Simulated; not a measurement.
# Li4Ni2S10, PBE: a self-consistent calculation at fixed positions

Program: an electronic-structure code (development build), plane waves with its own PAW datasets. The cell is a known structure type with other elements put in, then strained and with its atoms displaced. It was generated, and needn't be a real material.

## Input

Lengths are in Å, energies in eV and positions fractional. Keys for the starting density, mixing and convergence are left out.

```yaml
crystal:
  lattice:
    - [6.811501, -0.244344, -0.153294]
    - [-0.356082, 10.455725, 0.099902]
    - [-0.075596, 0.033806, 3.488437]
  atoms:
    - { symbol: Li, position: [0.450149, 0.178623, 0.532207] }
    - { symbol: Li, position: [0.5132, 0.830889, 0.465518] }
    - { symbol: Li, position: [0.972474, 0.359321, 0.533227] }
    - { symbol: Li, position: [0.030561, 0.68141, 0.451033] }
    - { symbol: Ni, position: [0.998429, 0.977836, 0.983174] }
    - { symbol: Ni, position: [0.513901, 0.474978, 0.909229] }
    - { symbol: S, position: [0.81491, 0.080147, 0.500353] }
    - { symbol: S, position: [0.129825, 0.909599, 0.474899] }
    - { symbol: S, position: [0.301703, 0.414529, 0.532343] }
    - { symbol: S, position: [0.667984, 0.59338, 0.539608] }
    - { symbol: S, position: [0.160999, 0.186794, 0.035962] }
    - { symbol: S, position: [0.812179, 0.791947, 0.030482] }
    - { symbol: S, position: [0.693843, 0.286936, 0.037002] }
    - { symbol: S, position: [0.332176, 0.729976, 0.976346] }
    - { symbol: S, position: [0.524014, 0.984006, 0.089705] }
    - { symbol: S, position: [5.7e-05, 0.495785, 0.933024] }
kpoints:
  mp_grid: { grid: [3, 2, 5], shift: [0.5, 0.0, 0.5] }
magnetization:
  spin_polarized: false
scf:
  occupations: { method: fermi_dirac }
  lower_state_search: "off"
hamiltonian:
  pseudopotentials: { kind: paw }
  xc: pbe
basis:
  ecutwfc: 420
```

## Result

- Free energy: -21519.0087 eV per cell, -1344.9380 eV per atom (its zero depends on the PAW datasets)
- Energy extrapolated to zero smearing: -21518.8243 eV per cell
- Valence electrons: 108
- k-points at the start of the run: 16
- Spin: not polarised

Electrons near each atom are the smooth valence density's integral over a sphere (radii in Å: Li 1.40, Ni 1.38, S 1.32). The spheres may overlap, only waves up to 11 Å⁻¹ are summed, and the values aren't ionic charges.

| Atom | Electrons |
|---|---|
| Li 1 | 2.72 |
| Li 2 | 3.43 |
| Li 3 | 3.40 |
| Li 4 | 2.94 |
| Ni 5 | 18.26 |
| Ni 6 | 18.06 |
| S 7 | 5.08 |
| S 8 | 5.43 |
| S 9 | 5.37 |
| S 10 | 5.27 |
| S 11 | 5.10 |
| S 12 | 5.19 |
| S 13 | 5.12 |
| S 14 | 5.10 |
| S 15 | 5.11 |
| S 16 | 5.14 |

Long-wave Fourier components of the smooth valence density, as its integral over the cell times exp(-iG·r), in electrons:

| h k l | d, Å | Re | Im |
|---|---|---|---|
| 0 1 0 | 10.435 | 1.41 | 1.31 |
| 1 0 0 | 6.795 | 1.91 | 3.01 |
| 1 -1 0 | 5.883 | 28.1 | -3.98 |
| 1 1 0 | 5.522 | 27.6 | 2.99 |
| 0 2 0 | 5.218 | 27.5 | 11.4 |
| 1 -2 0 | 4.284 | -1.24 | 1.91 |
| 1 2 0 | 4.006 | 4.85 | 2.06 |
| 0 0 1 | 3.486 | 24.4 | 8.06 |
| 0 3 0 | 3.478 | -1.59 | -2.83 |
| 2 0 0 | 3.397 | 28.0 | -3.92 |
| 0 1 1 | 3.323 | 4.77 | -10.8 |
| 2 -1 0 | 3.298 | 2.72 | -0.04 |
| 0 1 -1 | 3.289 | 1.14 | 10.8 |
| 1 -3 0 | 3.187 | 24.5 | -8.06 |

This state isn't known to be the ground state.
